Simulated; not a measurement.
# Br4Rb2I2Pd, PBE: a self-consistent calculation at fixed positions

Program: an electronic-structure code (development build), plane waves with its own PAW datasets. The cell is a slab in vacuum. It was generated, and needn't be a real material.

## Input

Lengths are in Å, energies in eV and positions fractional. Keys for the starting density, mixing and convergence are left out.

```yaml
crystal:
  lattice:
    - [7.622065, 0.0, 0.0]
    - [-1.913405, -7.391361, 0.0]
    - [0.0, 0.0, 16.044018]
  atoms:
    - { symbol: Br, position: [0.108554, 0.092386, 0.076429] }
    - { symbol: Br, position: [0.384135, 0.771561, 0.307802] }
    - { symbol: Br, position: [0.62489, 0.626411, 0.145138] }
    - { symbol: Br, position: [0.820048, 0.361751, 0.309357] }
    - { symbol: Rb, position: [0.620305, 0.106987, 0.119815] }
    - { symbol: Rb, position: [0.104356, 0.610972, 0.127611] }
    - { symbol: I, position: [0.99193, 0.958993, 0.29615] }
    - { symbol: I, position: [0.269947, 0.211362, 0.305886] }
    - { symbol: Pd, position: [0.620264, 0.623754, 0.307866] }
kpoints:
  mp_grid: { grid: [3, 3, 1], shift: [0.0, 0.5, 0.0] }
magnetization:
  spin_polarized: false
scf:
  occupations: { method: fermi_dirac }
  lower_state_search: "off"
hamiltonian:
  pseudopotentials: { kind: paw }
  xc: pbe
basis:
  ecutwfc: 420
```

## Result

- Free energy: -39671.3656 eV per cell, -4407.9295 eV per atom (its zero depends on the PAW datasets)
- Energy extrapolated to zero smearing: -39671.2667 eV per cell
- Valence electrons: 98
- k-points at the start of the run: 5
- Spin: not polarised

Electrons near each atom are the smooth valence density's integral over a sphere (radii in Å: Br 1.40, Rb 1.40, I 1.40, Pd 1.40). The spheres may overlap, only waves up to 11 Å⁻¹ are summed, and the values aren't ionic charges.

| Atom | Electrons |
|---|---|
| Br 1 | 6.02 |
| Br 2 | 6.10 |
| Br 3 | 6.00 |
| Br 4 | 5.97 |
| Rb 5 | 7.42 |
| Rb 6 | 7.42 |
| I 7 | 15.11 |
| I 8 | 15.12 |
| Pd 9 | 17.04 |

Long-wave Fourier components of the smooth valence density, as its integral over the cell times exp(-iG·r), in electrons:

| h k l | d, Å | Re | Im |
|---|---|---|---|
| 0 0 1 | 16.044 | 0.76 | -81.4 |
| 0 0 2 | 8.022 | -44.5 | 11.4 |
| 0 1 0 | 7.391 | 4.74 | 2.96 |
| 1 0 0 | 7.379 | 0.56 | -0.74 |
| 0 1 1 | 6.713 | 6.09 | -3.54 |
| 0 1 -1 | 6.713 | -1.77 | 1.58 |
| 1 0 1 | 6.704 | 3.29 | 0.88 |
| 1 0 -1 | 6.704 | 2.75 | -0.77 |
| 1 -1 0 | 6.032 | 31.6 | -5.94 |
| 1 -1 1 | 5.646 | -17.1 | -27.6 |
| 1 -1 -1 | 5.646 | -6.34 | 30.5 |
| 0 1 2 | 5.436 | 0.85 | -4.52 |
| 0 1 -2 | 5.436 | 0.12 | -5.02 |
| 1 0 2 | 5.431 | 4.33 | -3.59 |

This state isn't known to be the ground state.
